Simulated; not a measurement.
# HoSi2Ru2, PBE: a self-consistent calculation at fixed positions

Program: an electronic-structure code (development build), plane waves with its own PAW datasets. The cell is a crystal's, with a point defect. It was generated, and needn't be a real material.

## Input

Lengths are in Å, energies in eV and positions fractional. Keys for the starting density, mixing and convergence are left out.

```yaml
crystal:
  lattice:
    - [2.980543, 5.161781, -0.028059]
    - [-2.974686, 5.1584, 0.02197]
    - [-0.027614, -0.001941, 3.360625]
  atoms:
    - { symbol: Ho, position: [0.992557, 0.998344, 0.006201] }
    - { symbol: Si, position: [0.341369, 0.324374, 0.977809] }
    - { symbol: Si, position: [0.670451, 0.666833, 0.993182] }
    - { symbol: Ru, position: [0.489804, 0.011766, 0.492847] }
    - { symbol: Ru, position: [0.999535, 0.492937, 0.504718] }
kpoints:
  mp_grid: { grid: [4, 4, 5], shift: [0.0, 0.5, 0.0] }
magnetization:
  spin_polarized: false
scf:
  occupations: { method: fermi_dirac }
  lower_state_search: "off"
hamiltonian:
  pseudopotentials: { kind: paw }
  xc: pbe
basis:
  ecutwfc: 420
```

## Result

- Free energy: -24347.1351 eV per cell, -4869.4270 eV per atom (its zero depends on the PAW datasets)
- Energy extrapolated to zero smearing: -24346.7418 eV per cell
- Valence electrons: 61
- k-points at the start of the run: 40
- Spin: not polarised

Electrons near each atom are the smooth valence density's integral over a sphere (radii in Å: Ho 1.40, Si 1.40, Ru 1.40). The spheres may overlap, only waves up to 11 Å⁻¹ are summed, and the values aren't ionic charges.

| Atom | Electrons |
|---|---|
| Ho 1 | 18.82 |
| Si 2 | 3.68 |
| Si 3 | 3.55 |
| Ru 4 | 15.34 |
| Ru 5 | 15.28 |

Long-wave Fourier components of the smooth valence density, as its integral over the cell times exp(-iG·r), in electrons:

| h k l | d, Å | Re | Im |
|---|---|---|---|
| 1 0 0 | 5.160 | 14.9 | 0.11 |
| 1 1 0 | 5.160 | -11.9 | 0.54 |
| 0 1 0 | 5.155 | 15.1 | -1.48 |
| 0 0 1 | 3.360 | -4.01 | -0.45 |
| 2 1 0 | 2.980 | 15.3 | 1.33 |
| 1 -1 0 | 2.977 | -3.60 | -0.61 |
| 1 2 0 | 2.977 | 15.3 | 2.66 |
| 1 0 -1 | 2.835 | 12.1 | 1.10 |
| 0 1 1 | 2.833 | 12.4 | -0.07 |
| 1 1 -1 | 2.817 | 30.2 | 1.56 |
| 1 1 1 | 2.814 | 30.2 | 0.60 |
| 0 1 -1 | 2.797 | 12.2 | 2.45 |
| 1 0 1 | 2.797 | 12.2 | 1.29 |
| 2 0 0 | 2.580 | 27.9 | 2.31 |

This state isn't known to be the ground state.
